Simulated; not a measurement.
# Cs2Ag6Se4, PBE: a self-consistent calculation at fixed positions

Program: an electronic-structure code (development build), plane waves with its own PAW datasets. The cell is a crystal's, with a point defect. It was generated, and needn't be a real material. It carries a charge of +1 e.

## Input

Lengths are in Å, energies in eV and positions fractional. Keys for the starting density, mixing and convergence are left out.

```yaml
crystal:
  lattice:
    - [-0.031638, 4.397475, -0.020733]
    - [8.312912, -2.258374, 0.046608]
    - [3.430164, 0.01429, -8.30443]
  atoms:
    - { symbol: Cs, position: [0.14866, 0.26342, 0.938954] }
    - { symbol: Cs, position: [0.857444, 0.717325, 0.057764] }
    - { symbol: Ag, position: [0.598338, 0.171585, 0.361878] }
    - { symbol: Ag, position: [0.395622, 0.813599, 0.64676] }
    - { symbol: Se, position: [0.516395, 0.049899, 0.767742] }
    - { symbol: Se, position: [0.491444, 0.951707, 0.214579] }
    - { symbol: Ag, position: [0.055499, 0.101106, 0.607561] }
    - { symbol: Ag, position: [0.973192, 0.897683, 0.395535] }
    - { symbol: Ag, position: [0.210173, 0.406642, 0.317218] }
    - { symbol: Se, position: [0.779432, 0.614816, 0.666272] }
    - { symbol: Se, position: [0.690618, 0.383735, 0.551891] }
    - { symbol: Ag, position: [0.319689, 0.617313, 0.442436] }
kpoints:
  mp_grid: { grid: [4, 3, 2], shift: [0.0, 0.0, 0.5] }
magnetization:
  spin_polarized: true
scf:
  occupations: { method: fermi_dirac, width: 0.0139 }
hamiltonian:
  pseudopotentials: { kind: paw }
  xc: pbe
total_charge: 1
basis:
  ecutwfc: 420
```

## Result

- Free energy: -78773.2141 eV per cell, -6564.4345 eV per atom (its zero depends on the PAW datasets)
- Energy extrapolated to zero smearing: -78773.2111 eV per cell
- Valence electrons: 195
- k-points at the start of the run: 12
- Spin: collinear
- Total spin moment of the cell: about 0.5 μB

Electrons near each atom are the smooth valence density's integral over a sphere (radii in Å: Cs 1.40, Ag 1.40, Se 1.40). The spheres may overlap, only waves up to 11 Å⁻¹ are summed, and the values aren't ionic charges. The spin moments are the program's own, from other spheres that don't overlap.

| Atom | Electrons | Spin moment, μB |
|---|---|---|
| Cs 1 | 6.67 | 0.00 |
| Cs 2 | 6.67 | 0.01 |
| Ag 3 | 17.97 | 0.01 |
| Ag 4 | 18.03 | 0.01 |
| Se 5 | 15.02 | 0.07 |
| Se 6 | 14.97 | 0.02 |
| Ag 7 | 18.06 | 0.01 |
| Ag 8 | 18.04 | 0.01 |
| Ag 9 | 18.07 | 0.01 |
| Se 10 | 15.00 | 0.02 |
| Se 11 | 14.87 | 0.06 |
| Ag 12 | 18.08 | 0.01 |

Long-wave Fourier components of the smooth valence density, as the integral over the cell of the density times exp(-iG·r), in electrons:

| h k l | d, Å | Re | Im |
|---|---|---|---|
| 0 0 1 | 8.319 | -77.3 | -3.51 |
| 0 1 0 | 7.682 | 20.0 | 2.56 |
| 0 1 1 | 7.148 | -2.36 | 2.42 |
| 0 1 -1 | 4.810 | 12.9 | -6.12 |
| 0 1 2 | 4.424 | -3.83 | -2.38 |
| 1 -1 0 | 4.246 | -14.4 | 3.84 |
| 1 0 0 | 4.208 | -19.9 | -6.49 |
| 0 0 2 | 4.160 | -11.6 | 0.20 |
| 0 2 1 | 4.131 | 21.5 | -2.18 |
| 1 0 1 | 3.938 | -12.1 | 1.91 |
| 1 -1 -1 | 3.937 | -16.9 | -2.51 |
| 0 2 0 | 3.841 | 12.1 | -3.92 |
| 1 -1 1 | 3.644 | 15.4 | 1.26 |
| 1 0 -1 | 3.596 | 13.3 | 3.92 |

This state isn't known to be the ground state.
